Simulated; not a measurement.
# Ti2Si4, a composed functional: a self-consistent calculation at fixed positions

Program: an electronic-structure code (development build), plane waves with its own PAW datasets. The cell matches entry 1010453 of the Crystallography Open Database, at 0.991 times its volume per atom.

## Input

Lengths are in Å, energies in eV and positions fractional. Keys for the starting density, mixing and convergence are left out.

```yaml
crystal:
  lattice:
    - [-4.105232, 2.3791, 0.0]
    - [0.0, 2.3791, 4.248287]
    - [4.105232, 2.3791, 0.0]
  atoms:
    - { symbol: Ti, position: [0.0, 0.0, 0.0], spin: 1.0 }
    - { symbol: Ti, position: [0.75, 0.5, 0.25], spin: 1.0 }
    - { symbol: Si, position: [0.667, 0.0, 0.333], spin: 0.0 }
    - { symbol: Si, position: [0.333, 0.0, 0.667], spin: 0.0 }
    - { symbol: Si, position: [0.083, 0.5, 0.917], spin: 0.0 }
    - { symbol: Si, position: [0.417, 0.5, 0.583], spin: 0.0 }
kpoints:
  mp_grid: { grid: [3, 3, 3], shift: [0, 0, 0] }
magnetization:
  spin_polarized: true
scf:
  occupations: { method: fermi_dirac }
hamiltonian:
  pseudopotentials: { kind: paw }
  xc:
    exchange: pbe
    correlation: pbe
    exx: { coeff: 0.417, omega: 0.123 }
basis:
  ecutwfc: 420
```

## Result

The hybrid ran on the mesh above. Its free energy and density were then corrected to a 5×4×5 mesh, by adding the change that a PBE run showed between the two meshes.

- Free energy: -7547.4655 eV per cell, -1257.9109 eV per atom (its zero depends on the PAW datasets)
- Valence electrons: 40
- Spin: collinear
- Total spin moment of the cell: about 0.2 μB

Electrons near each atom are the smooth valence density's integral over a sphere (radii in Å: Ti 1.40, Si 1.40). The spheres may overlap, only waves up to 11 Å⁻¹ are summed, and the values aren't ionic charges. The spin moments are the program's own, from other spheres that don't overlap.

| Atom | Electrons | Spin moment, μB |
|---|---|---|
| Ti 1 | 11.21 | 0.07 |
| Ti 2 | 11.21 | 0.07 |
| Si 3 | 3.63 | 0.00 |
| Si 4 | 3.64 | 0.00 |
| Si 5 | 3.63 | 0.00 |
| Si 6 | 3.64 | 0.00 |

Long-wave Fourier components of the smooth valence density, as its integral over the cell times exp(-iG·r), in electrons:

| h k l | d, Å | Re | Im |
|---|---|---|---|
| 0 0 1 | 3.705 | 6.75 | -6.75 |
| 0 1 1 | 3.705 | 6.77 | 6.77 |
| 1 0 0 | 3.705 | 6.77 | 6.77 |
| 1 1 0 | 3.705 | 6.76 | -6.76 |
| 1 1 -1 | 2.952 | 12.3 | 0.00 |
| 1 -1 -1 | 2.952 | 12.3 | 0.00 |
| 0 1 -1 | 2.333 | 5.31 | -5.31 |
| 0 2 1 | 2.333 | 5.31 | -5.31 |
| 1 2 0 | 2.333 | 5.31 | 5.31 |
| 1 -1 0 | 2.333 | 5.31 | -5.31 |
| 1 0 -2 | 2.285 | 6.15 | -6.15 |
| 1 -1 -2 | 2.285 | 6.16 | 6.16 |
| 2 0 -1 | 2.285 | 6.16 | -6.16 |
| 2 1 -1 | 2.285 | 6.15 | 6.15 |

This state isn't known to be the ground state.
